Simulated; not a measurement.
# Fe2Ag2Se2, a composed functional: a self-consistent calculation at fixed positions

Program: an electronic-structure code (development build), plane waves with its own PAW datasets. The cell is a known structure type with other elements put in, at an estimated volume. It was generated, and needn't be a real material.

## Input

Lengths are in Å, energies in eV and positions fractional. Keys for the starting density, mixing and convergence are left out.

```yaml
crystal:
  lattice:
    - [4.031721, 0.0, 0.0]
    - [0.0, 3.997346, 0.0]
    - [0.0, 0.0, 6.19736]
  atoms:
    - { symbol: Fe, position: [0.25, 0.75, 0.105], spin: 4.0 }
    - { symbol: Fe, position: [0.75, 0.25, 0.895], spin: 4.0 }
    - { symbol: Ag, position: [0.25, 0.25, 0.449] }
    - { symbol: Ag, position: [0.75, 0.75, 0.551] }
    - { symbol: Se, position: [0.25, 0.25, 0.873] }
    - { symbol: Se, position: [0.75, 0.75, 0.127] }
kpoints:
  mp_grid: { grid: [5, 5, 3], shift: [0, 0, 0] }
magnetization:
  spin_polarized: true
scf:
  occupations: { method: fermi_dirac }
hamiltonian:
  pseudopotentials: { kind: paw }
  xc: { exchange: pbe, correlation: pbe, exx: { coeff: 0.353 } }
basis:
  ecutwfc: 420
```

## Result

- Free energy: -35084.2696 eV per cell, -5847.3783 eV per atom (its zero depends on the PAW datasets)
- Energy extrapolated to zero smearing: -35084.2695 eV per cell
- Valence electrons: 102
- k-points at the start of the run: 18
- Spin: collinear
- Total spin moment of the cell: about 6.0 μB

Electrons near each atom are the smooth valence density's integral over a sphere (radii in Å: Fe 1.40, Ag 1.40, Se 1.40). The spheres may overlap, only waves up to 11 Å⁻¹ are summed, and the values aren't ionic charges. The spin moments are the program's own, from other spheres that don't overlap.

| Atom | Electrons | Spin moment, μB |
|---|---|---|
| Fe 1 | 16.53 | 2.81 |
| Fe 2 | 16.53 | 2.81 |
| Ag 3 | 18.00 | -0.04 |
| Ag 4 | 18.00 | -0.04 |
| Se 5 | 16.01 | 0.10 |
| Se 6 | 16.01 | 0.10 |

Long-wave Fourier components of the smooth valence density, as its integral over the cell times exp(-iG·r), in electrons:

| h k l | d, Å | Re | Im |
|---|---|---|---|
| 0 0 1 | 6.197 | 10.7 | 0.00 |
| 1 0 1 | 3.380 | -6.84 | 0.00 |
| 1 0 -1 | 3.380 | 6.84 | 0.00 |
| 0 1 1 | 3.359 | 23.0 | 0.00 |
| 0 1 -1 | 3.359 | -23.0 | 0.00 |
| 0 0 2 | 3.099 | 25.9 | 0.00 |
| 1 1 0 | 2.839 | -23.1 | 0.00 |
| 1 -1 0 | 2.839 | 23.1 | 0.00 |
| 1 1 1 | 2.581 | 24.0 | 0.00 |
| 1 1 -1 | 2.581 | 24.0 | 0.00 |
| 1 -1 1 | 2.581 | -24.0 | 0.00 |
| 1 -1 -1 | 2.581 | -24.0 | 0.00 |
| 1 0 2 | 2.457 | 12.2 | 0.00 |
| 1 0 -2 | 2.457 | -12.2 | 0.00 |

This state isn't known to be the ground state.
